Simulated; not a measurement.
# Y2K2S4, PBE: a self-consistent calculation at fixed positions

Program: an electronic-structure code (development build), plane waves with its own PAW datasets. The cell is a slab in vacuum. It was generated, and needn't be a real material.

## Input

Lengths are in Å, energies in eV and positions fractional. Keys for the starting density, mixing and convergence are left out.

```yaml
crystal:
  lattice:
    - [3.926544, 0.0, 0.0]
    - [0.097614, 7.850729, 0.0]
    - [0.0, 0.0, 22.41431906]
  atoms:
    - { symbol: "Y", position: [0.842891, 0.398881, 0.46076704] }
    - { symbol: "Y", position: [0.405182, 0.288034, 0.62077813] }
    - { symbol: K, position: [0.339147, 0.868585, 0.48393449] }
    - { symbol: K, position: [0.854311, 0.748367, 0.61621725] }
    - { symbol: S, position: [0.885481, 0.70559, 0.39533597] }
    - { symbol: S, position: [0.439179, 0.560868, 0.53786281] }
    - { symbol: S, position: [0.337129, 0.276816, 0.37922187] }
    - { symbol: S, position: [0.853544, 0.109667, 0.55528755] }
kpoints:
  mp_grid: { grid: [5, 3, 1], shift: [0.5, 0.0, 0.0] }
magnetization:
  spin_polarized: false
scf:
  occupations: { method: fermi_dirac }
  lower_state_search: "off"
hamiltonian:
  pseudopotentials: { kind: paw }
  xc: pbe
efield:
  axis: 3
  dipole_correction: true
  amplitude: -0.029
basis:
  ecutwfc: 420
```

## Result

- Free energy: -14387.4565 eV per cell, -1798.4321 eV per atom (its zero depends on the PAW datasets)
- Energy extrapolated to zero smearing: -14387.3224 eV per cell
- Valence electrons: 64
- k-points at the start of the run: 8
- Spin: not polarised

Electrons near each atom are the smooth valence density's integral over a sphere (radii in Å: Y 1.40, K 1.40, S 1.32). The spheres may overlap, only waves up to 11 Å⁻¹ are summed, and the values aren't ionic charges.

| Atom | Electrons |
|---|---|
| Y 1 | 8.74 |
| Y 2 | 8.69 |
| K 3 | 7.91 |
| K 4 | 7.87 |
| S 5 | 5.00 |
| S 6 | 5.38 |
| S 7 | 5.04 |
| S 8 | 5.30 |

Long-wave Fourier components of the smooth valence density, as its integral over the cell times exp(-iG·r), in electrons:

| h k l | d, Å | Re | Im |
|---|---|---|---|
| 0 0 1 | 22.414 | -54.0 | 5.37 |
| 0 0 2 | 11.207 | 29.9 | -6.98 |
| 0 1 0 | 7.851 | -7.92 | -2.61 |
| 0 0 3 | 7.471 | -5.09 | 4.08 |
| 0 1 1 | 7.409 | 6.97 | 2.66 |
| 0 1 -1 | 7.409 | 5.89 | -0.05 |
| 0 1 2 | 6.430 | -3.61 | -1.17 |
| 0 1 -2 | 6.430 | -2.21 | 4.17 |
| 0 0 4 | 5.604 | -9.30 | 1.33 |
| 0 1 3 | 5.412 | -0.06 | 0.00 |
| 0 1 -3 | 5.412 | -1.21 | -7.24 |
| 0 1 4 | 4.561 | 2.20 | 0.08 |
| 0 1 -4 | 4.561 | 3.09 | 7.71 |
| 0 0 5 | 4.483 | 10.2 | -6.45 |

This state isn't known to be the ground state.
